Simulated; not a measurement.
# Zr2Br6, r2SCAN: a self-consistent calculation at fixed positions

Program: an electronic-structure code (development build), plane waves with its own PAW datasets. The cell is a known structure type with other elements put in, at an estimated volume. It was generated, and needn't be a real material.

## Input

Lengths are in Å, energies in eV and positions fractional. Keys for the starting density, mixing and convergence are left out.

```yaml
crystal:
  lattice:
    - [3.946926, 6.836273, 0.0]
    - [-3.946926, 6.836273, 0.0]
    - [0.0, 0.0, 4.369188]
  atoms:
    - { symbol: Zr, position: [0.3333, 0.3334, 0.25] }
    - { symbol: Zr, position: [0.6666, 0.6667, 0.75] }
    - { symbol: Br, position: [0.375, 0.917, 0.25] }
    - { symbol: Br, position: [0.083, 0.292, 0.75] }
    - { symbol: Br, position: [0.708, 0.375, 0.25] }
    - { symbol: Br, position: [0.625, 0.083, 0.75] }
    - { symbol: Br, position: [0.917, 0.708, 0.25] }
    - { symbol: Br, position: [0.292, 0.625, 0.75] }
kpoints:
  mp_grid: { grid: [3, 3, 4], shift: [0.0, 0.0, 0.0] }
magnetization:
  spin_polarized: false
scf:
  occupations: { method: fermi_dirac, width: 0.0647 }
  lower_state_search: "off"
hamiltonian:
  pseudopotentials: { kind: paw }
  xc: r2scan
basis:
  ecutwfc: 500
```

## Result

- Free energy: -25156.0085 eV per cell, -3144.5011 eV per atom (its zero depends on the PAW datasets)
- Energy extrapolated to zero smearing: -25155.9303 eV per cell
- Valence electrons: 66
- k-points at the start of the run: 15
- Spin: not polarised

Electrons near each atom are the smooth valence density's integral over a sphere (radii in Å: Zr 1.40, Br 1.40). The spheres may overlap, only waves up to 11 Å⁻¹ are summed, and the values aren't ionic charges.

| Atom | Electrons |
|---|---|
| Zr 1 | 9.55 |
| Zr 2 | 9.55 |
| Br 3 | 6.06 |
| Br 4 | 6.06 |
| Br 5 | 6.06 |
| Br 6 | 6.06 |
| Br 7 | 6.06 |
| Br 8 | 6.06 |

Long-wave Fourier components of the smooth valence density, as the integral over the cell of the density times exp(-iG·r), in electrons:

| h k l | d, Å | Re | Im |
|---|---|---|---|
| 0 1 0 | 6.836 | -11.1 | 0.00 |
| 1 0 0 | 6.836 | -11.1 | 0.00 |
| 1 1 0 | 6.836 | -11.1 | 0.00 |
| 1 -1 0 | 3.947 | 4.78 | 0.01 |
| 1 2 0 | 3.947 | 4.78 | 0.00 |
| 2 1 0 | 3.947 | 4.78 | 0.00 |
| 0 1 1 | 3.682 | -6.24 | 0.00 |
| 0 1 -1 | 3.682 | 6.24 | 0.00 |
| 1 0 1 | 3.682 | -6.24 | 0.00 |
| 1 0 -1 | 3.682 | 6.24 | 0.00 |
| 1 1 1 | 3.682 | 6.24 | 0.00 |
| 1 1 -1 | 3.682 | -6.24 | 0.00 |
| 0 2 0 | 3.418 | -8.97 | 0.00 |
| 2 0 0 | 3.418 | -8.97 | 0.00 |

This state isn't known to be the ground state.
